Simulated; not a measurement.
# CsP3Zn4Pb2F2Ca2, r2SCAN: a self-consistent calculation at fixed positions

Program: an electronic-structure code (development build), plane waves with its own PAW datasets. The cell is a stack of two films. It was generated, and needn't be a real material.

## Input

Lengths are in Å, energies in eV and positions fractional. Keys for the starting density, mixing and convergence are left out.

```yaml
crystal:
  lattice:
    - [4.047379, 0.003739, 0.005814]
    - [0.008125, 8.73858, 0.000752]
    - [0.012586, 0.000749, 8.768264]
  atoms:
    - { symbol: Cs, position: [0.545868, 0.29295, 0.121137] }
    - { symbol: P, position: [0.940274, 0.131398, 0.414639] }
    - { symbol: P, position: [0.978812, 0.530026, 0.421829] }
    - { symbol: P, position: [0.461202, 0.797365, 0.129073] }
    - { symbol: Zn, position: [0.998444, 0.964356, 0.108802] }
    - { symbol: Zn, position: [0.484761, 0.972714, 0.454776] }
    - { symbol: Zn, position: [0.907003, 0.693255, 0.15754] }
    - { symbol: Zn, position: [0.447305, 0.646589, 0.402289] }
    - { symbol: Pb, position: [0.43577, 0.516886, 0.868453] }
    - { symbol: Pb, position: [0.96838, 0.124362, 0.692636] }
    - { symbol: F, position: [0.950044, 0.373787, 0.882158] }
    - { symbol: F, position: [0.365651, 0.325429, 0.712686] }
    - { symbol: Ca, position: [0.384439, 0.978716, 0.868938] }
    - { symbol: Ca, position: [0.971851, 0.655636, 0.692977] }
kpoints:
  mp_grid: { grid: [5, 2, 2], shift: [0.5, 0.5, 0.5] }
magnetization:
  spin_polarized: false
scf:
  occupations: { method: fermi_dirac }
  lower_state_search: "off"
hamiltonian:
  pseudopotentials: { kind: paw }
  xc: r2scan
basis:
  ecutwfc: 500
```

## Result

- Free energy: -50368.1181 eV per cell, -3597.7227 eV per atom (its zero depends on the PAW datasets)
- Energy extrapolated to zero smearing: -50368.0419 eV per cell
- Valence electrons: 134
- k-points at the start of the run: 10
- Spin: not polarised

Electrons near each atom are the smooth valence density's integral over a sphere (radii in Å: Cs 1.40, P 1.39, Zn 1.40, Pb 1.40, F 0.96, Ca 1.40). The spheres may overlap, only waves up to 11 Å⁻¹ are summed, and the values aren't ionic charges.

| Atom | Electrons |
|---|---|
| Cs 1 | 6.75 |
| P 2 | 4.48 |
| P 3 | 4.61 |
| P 4 | 4.89 |
| Zn 5 | 11.37 |
| Zn 6 | 11.12 |
| Zn 7 | 11.60 |
| Zn 8 | 11.44 |
| Pb 9 | 12.14 |
| Pb 10 | 12.17 |
| F 11 | 6.73 |
| F 12 | 6.73 |
| Ca 13 | 8.66 |
| Ca 14 | 8.57 |

Long-wave Fourier components of the smooth valence density, as its integral over the cell times exp(-iG·r), in electrons:

| h k l | d, Å | Re | Im |
|---|---|---|---|
| 0 0 1 | 8.768 | 6.20 | 8.32 |
| 0 1 0 | 8.739 | 1.77 | 8.74 |
| 0 1 1 | 6.190 | 16.8 | -8.56 |
| 0 1 -1 | 6.189 | -25.5 | 5.46 |
| 0 0 2 | 4.384 | -5.92 | 2.23 |
| 0 2 0 | 4.369 | 14.4 | -14.0 |
| 1 0 0 | 4.047 | 1.23 | -4.49 |
| 0 1 2 | 3.919 | 9.85 | -9.27 |
| 0 1 -2 | 3.918 | 7.38 | 19.1 |
| 0 2 1 | 3.911 | 1.79 | 27.5 |
| 0 2 -1 | 3.910 | 2.32 | 10.4 |
| 1 0 1 | 3.679 | 19.1 | 3.53 |
| 1 1 0 | 3.675 | 4.65 | -2.47 |
| 1 0 -1 | 3.671 | 0.12 | -0.27 |

This state isn't known to be the ground state.
